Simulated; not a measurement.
# Se2CuCr, a composed functional: a self-consistent calculation at fixed positions

Program: an electronic-structure code (development build), plane waves with its own PAW datasets. The cell is a known structure type with other elements put in, then strained and with its atoms displaced. It was generated, and needn't be a real material.

## Input

Lengths are in Å, energies in eV and positions fractional. Keys for the starting density, mixing and convergence are left out.

```yaml
crystal:
  lattice:
    - [1.761581, 3.00658, -0.080206]
    - [-1.931876, 3.1049, -0.059448]
    - [0.019632, -2.181388, 6.658615]
  atoms:
    - { symbol: Se, position: [0.752938, 0.720438, 0.213081] }
    - { symbol: Se, position: [0.26554, 0.27639, 0.775209] }
    - { symbol: Cu, position: [0.870512, 0.825916, 0.538651], spin: 1.0 }
    - { symbol: Cr, position: [0.996027, 0.996248, 0.998022], spin: 3.0 }
kpoints:
  mp_grid: { grid: [4, 3, 2], shift: [0, 0, 0] }
magnetization:
  spin_polarized: true
scf:
  occupations: { method: fermi_dirac }
hamiltonian:
  pseudopotentials: { kind: paw }
  xc: { preset: r2scan0, exx: 0.117 }
basis:
  ecutwfc: 500
```

## Result

The hybrid ran on the mesh above. Its free energy and density were then corrected to a 6×6×3 mesh, by adding the change that an r2SCAN run showed between the two meshes.

- Free energy: -20969.9127 eV per cell, -5242.4782 eV per atom (its zero depends on the PAW datasets)
- Valence electrons: 65
- k-points at the start of the run: 14
- Spin: collinear
- Total spin moment of the cell: about 3.0 μB

Electrons near each atom are the smooth valence density's integral over a sphere (radii in Å: Se 1.40, Cu 1.40, Cr 1.40). The spheres may overlap, only waves up to 11 Å⁻¹ are summed, and the values aren't ionic charges. The spin moments are the program's own, from other spheres that don't overlap.

| Atom | Electrons | Spin moment, μB |
|---|---|---|
| Se 1 | 15.37 | -0.10 |
| Se 2 | 15.29 | -0.07 |
| Cu 3 | 18.63 | -0.03 |
| Cr 4 | 13.27 | 2.97 |

Long-wave Fourier components of the smooth valence density, as its integral over the cell times exp(-iG·r), in electrons:

| h k l | d, Å | Re | Im |
|---|---|---|---|
| 0 0 1 | 6.607 | 0.99 | 4.61 |
| 0 0 2 | 3.303 | 1.98 | -8.40 |
| 0 1 0 | 3.188 | 12.6 | 13.5 |
| 0 1 -1 | 3.088 | -16.2 | -13.7 |
| 1 1 -1 | 3.035 | 17.9 | -12.0 |
| 1 0 0 | 3.031 | 18.6 | 10.9 |
| 1 0 -1 | 2.972 | -19.2 | -10.5 |
| 1 1 0 | 2.879 | -16.4 | 15.0 |
| 0 1 1 | 2.694 | 18.4 | -9.26 |
| 1 1 -2 | 2.651 | 18.0 | 7.22 |
| 1 0 1 | 2.579 | 16.0 | -7.43 |
| 0 1 -2 | 2.522 | 4.01 | 13.6 |
| 1 0 -2 | 2.474 | 5.23 | 13.6 |
| 1 1 1 | 2.366 | 1.71 | -12.3 |

This state isn't known to be the ground state.
